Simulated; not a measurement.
# Al4N4, PBE: a self-consistent calculation at fixed positions

Program: an electronic-structure code (development build), plane waves with its own PAW datasets. The cell is a slab in vacuum. It was generated, and needn't be a real material.

## Input

Lengths are in Å, energies in eV and positions fractional. Keys for the starting density, mixing and convergence are left out.

```yaml
crystal:
  lattice:
    - [3.190941, 0.0, 0.0]
    - [-1.595536, -2.768009, 0.0]
    - [0.0, 0.0, 20.031222]
  atoms:
    - { symbol: Al, position: [0.645709, 0.314449, 0.07581] }
    - { symbol: Al, position: [0.609305, 0.303608, 0.332461] }
    - { symbol: Al, position: [0.359286, 0.69348, 0.211839] }
    - { symbol: Al, position: [0.218938, 0.582061, 0.447751] }
    - { symbol: "N", position: [0.678489, 0.359594, 0.173593] }
    - { symbol: "N", position: [0.625808, 0.326799, 0.420988] }
    - { symbol: "N", position: [0.354082, 0.665165, 0.053901] }
    - { symbol: "N", position: [0.332585, 0.709181, 0.292574] }
kpoints:
  mp_grid: { grid: [6, 6, 1], shift: [0.0, 0.5, 0.0] }
magnetization:
  spin_polarized: false
scf:
  occupations: { method: fermi_dirac }
  lower_state_search: "off"
hamiltonian:
  pseudopotentials: { kind: paw }
  xc: pbe
basis:
  ecutwfc: 420
```

## Result

- Free energy: -3690.8901 eV per cell, -461.3613 eV per atom (its zero depends on the PAW datasets)
- Energy extrapolated to zero smearing: -3690.8127 eV per cell
- Valence electrons: 32
- k-points at the start of the run: 18
- Spin: not polarised

Electrons near each atom are the smooth valence density's integral over a sphere (radii in Å: Al 1.40, N 1.02). The spheres may overlap, only waves up to 11 Å⁻¹ are summed, and the values aren't ionic charges.

| Atom | Electrons |
|---|---|
| Al 1 | 3.25 |
| Al 2 | 3.30 |
| Al 3 | 3.68 |
| Al 4 | 2.91 |
| N 5 | 4.99 |
| N 6 | 5.20 |
| N 7 | 4.91 |
| N 8 | 5.18 |

Long-wave Fourier components of the smooth valence density, as its integral over the cell times exp(-iG·r), in electrons:

| h k l | d, Å | Re | Im |
|---|---|---|---|
| 0 0 1 | 20.031 | 0.46 | -20.7 |
| 0 0 2 | 10.016 | -0.63 | -0.08 |
| 0 0 3 | 6.677 | 0.65 | -6.91 |
| 0 0 4 | 5.008 | -0.22 | -0.05 |
| 0 0 5 | 4.006 | 1.33 | -5.81 |
| 0 0 6 | 3.338 | -2.03 | -0.21 |
| 0 0 7 | 2.862 | 4.12 | -6.14 |
| 0 1 0 | 2.768 | -6.75 | 0.41 |
| 1 -1 0 | 2.765 | -6.63 | -0.92 |
| 1 0 0 | 2.764 | -8.05 | -0.16 |
| 0 1 1 | 2.742 | -0.39 | 7.33 |
| 0 1 -1 | 2.742 | -1.10 | -1.23 |
| 1 -1 1 | 2.739 | -1.11 | 8.22 |
| 1 -1 -1 | 2.739 | 0.79 | -1.35 |

This state isn't known to be the ground state.
